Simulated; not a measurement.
# NiSi3P4, r2SCANh: a self-consistent calculation at fixed positions

Program: an electronic-structure code (development build), plane waves with its own PAW datasets. The cell matches entry 1535789 of the Crystallography Open Database, at 1.000 times its volume per atom.

## Input

Lengths are in Å, energies in eV and positions fractional. Keys for the starting density, mixing and convergence are left out.

```yaml
crystal:
  lattice:
    - [0.0, 5.159559, 0.0]
    - [5.159559, 0.0, 0.0]
    - [2.579779, 2.579779, -5.174758]
  atoms:
    - { symbol: Ni, position: [0.0, 0.0, 0.0] }
    - { symbol: Si, position: [0.5, 0.5, 0.0] }
    - { symbol: P, position: [0.6386, 0.1242, 0.2372] }
    - { symbol: P, position: [0.8758, 0.8758, 0.7628] }
    - { symbol: P, position: [0.1242, 0.6386, 0.2372] }
    - { symbol: P, position: [0.3614, 0.3614, 0.7628] }
    - { symbol: Si, position: [0.25, 0.75, 0.5] }
    - { symbol: Si, position: [0.75, 0.25, 0.5] }
kpoints:
  mp_grid: { grid: [2, 2, 2], shift: [0, 0, 0] }
magnetization:
  spin_polarized: false
scf:
  occupations: { method: fermi_dirac }
hamiltonian:
  pseudopotentials: { kind: paw }
  xc: r2scanh
basis:
  ecutwfc: 500
```

## Result

The hybrid ran on the mesh above. Its free energy and density were then corrected to a 4×4×4 mesh, by adding the change that an r2SCAN run showed between the two meshes.

- Free energy: -10799.7066 eV per cell, -1349.9633 eV per atom (its zero depends on the PAW datasets)
- Valence electrons: 50
- k-points at the start of the run: 4
- Spin: not polarised

Electrons near each atom are the smooth valence density's integral over a sphere (radii in Å: Ni 1.38, Si 1.40, P 1.39). The spheres may overlap, only waves up to 11 Å⁻¹ are summed, and the values aren't ionic charges.

| Atom | Electrons |
|---|---|
| Ni 1 | 18.42 |
| Si 2 | 3.78 |
| P 3 | 5.01 |
| P 4 | 5.01 |
| P 5 | 5.01 |
| P 6 | 5.01 |
| Si 7 | 3.64 |
| Si 8 | 3.64 |

Long-wave Fourier components of the smooth valence density, as its integral over the cell times exp(-iG·r), in electrons:

| h k l | d, Å | Re | Im |
|---|---|---|---|
| 0 0 1 | 5.175 | 14.9 | 0.00 |
| 0 1 0 | 4.618 | 14.1 | 0.00 |
| 0 1 1 | 4.618 | 14.1 | 0.00 |
| 1 0 0 | 4.618 | 14.1 | 0.00 |
| 1 0 1 | 4.618 | 14.1 | 0.00 |
| 1 1 1 | 3.648 | 13.4 | 0.00 |
| 1 -1 0 | 3.648 | 13.4 | 0.00 |
| 1 1 0 | 2.982 | 16.7 | 7.08 |
| 1 1 2 | 2.982 | 16.7 | -7.08 |
| 1 -1 1 | 2.982 | 16.7 | 7.08 |
| 1 -1 -1 | 2.982 | 16.7 | -7.08 |
| 0 1 2 | 2.868 | 12.4 | 0.00 |
| 0 1 -1 | 2.868 | 12.4 | 0.00 |
| 1 0 2 | 2.868 | 12.4 | 0.00 |

This state isn't known to be the ground state.
